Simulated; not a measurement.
# Sb3Sn4, PBE: a self-consistent calculation at fixed positions

Program: an electronic-structure code (development build), plane waves with its own PAW datasets. The cell is a known structure type with other elements put in, at an estimated volume. It was generated, and needn't be a real material.

## Input

Lengths are in Å, energies in eV and positions fractional. Keys for the starting density, mixing and convergence are left out.

```yaml
crystal:
  lattice:
    - [0.0, 4.587944, 0.0]
    - [6.904511, -2.293972, 0.0]
    - [1.395826, 0.0, -5.691389]
  atoms:
    - { symbol: Sb, position: [0.22, 0.44, 0.65] }
    - { symbol: Sb, position: [0.78, 0.56, 0.35] }
    - { symbol: Sn, position: [0.18, 0.36, 0.2] }
    - { symbol: Sn, position: [0.82, 0.64, 0.8] }
    - { symbol: Sb, position: [0.0, 0.0, 0.0] }
    - { symbol: Sn, position: [0.428, 0.856, 0.325] }
    - { symbol: Sn, position: [0.572, 0.144, 0.675] }
kpoints:
  mp_grid: { grid: [4, 3, 3], shift: [0.5, 0.0, 0.5] }
magnetization:
  spin_polarized: false
scf:
  occupations: { method: fermi_dirac, width: 0.0748 }
  lower_state_search: "off"
hamiltonian:
  pseudopotentials: { kind: paw }
  xc: pbe
basis:
  ecutwfc: 420
```

## Result

- Free energy: -43546.5599 eV per cell, -6220.9371 eV per atom (its zero depends on the PAW datasets)
- Energy extrapolated to zero smearing: -43546.5195 eV per cell
- Valence electrons: 101
- k-points at the start of the run: 18
- Spin: not polarised

Electrons near each atom are the smooth valence density's integral over a sphere (radii in Å: Sb 1.40, Sn 1.40). The spheres may overlap, only waves up to 11 Å⁻¹ are summed, and the values aren't ionic charges.

| Atom | Electrons |
|---|---|
| Sb 1 | 13.30 |
| Sb 2 | 13.30 |
| Sn 3 | 12.29 |
| Sn 4 | 12.29 |
| Sb 5 | 13.17 |
| Sn 6 | 12.23 |
| Sn 7 | 12.23 |

Long-wave Fourier components of the smooth valence density, as its integral over the cell times exp(-iG·r), in electrons:

| h k l | d, Å | Re | Im |
|---|---|---|---|
| 0 1 0 | 6.706 | -11.8 | 0.00 |
| 0 0 1 | 5.691 | -5.58 | 0.00 |
| 0 1 1 | 4.961 | 20.9 | 0.00 |
| 1 0 0 | 4.341 | 5.64 | 0.00 |
| 1 -1 0 | 4.341 | 5.66 | 0.00 |
| 0 1 -1 | 3.905 | 7.20 | 0.00 |
| 1 0 1 | 3.587 | 10.7 | 0.00 |
| 1 -1 -1 | 3.587 | 10.7 | 0.00 |
| 0 2 0 | 3.353 | 16.2 | 0.00 |
| 1 0 -1 | 3.330 | 23.9 | 0.00 |
| 1 -1 1 | 3.330 | 23.9 | 0.00 |
| 0 2 1 | 3.247 | 23.0 | 0.00 |
| 1 1 0 | 3.202 | -20.9 | 0.00 |
| 1 -2 0 | 3.202 | -20.9 | 0.00 |

This state isn't known to be the ground state.
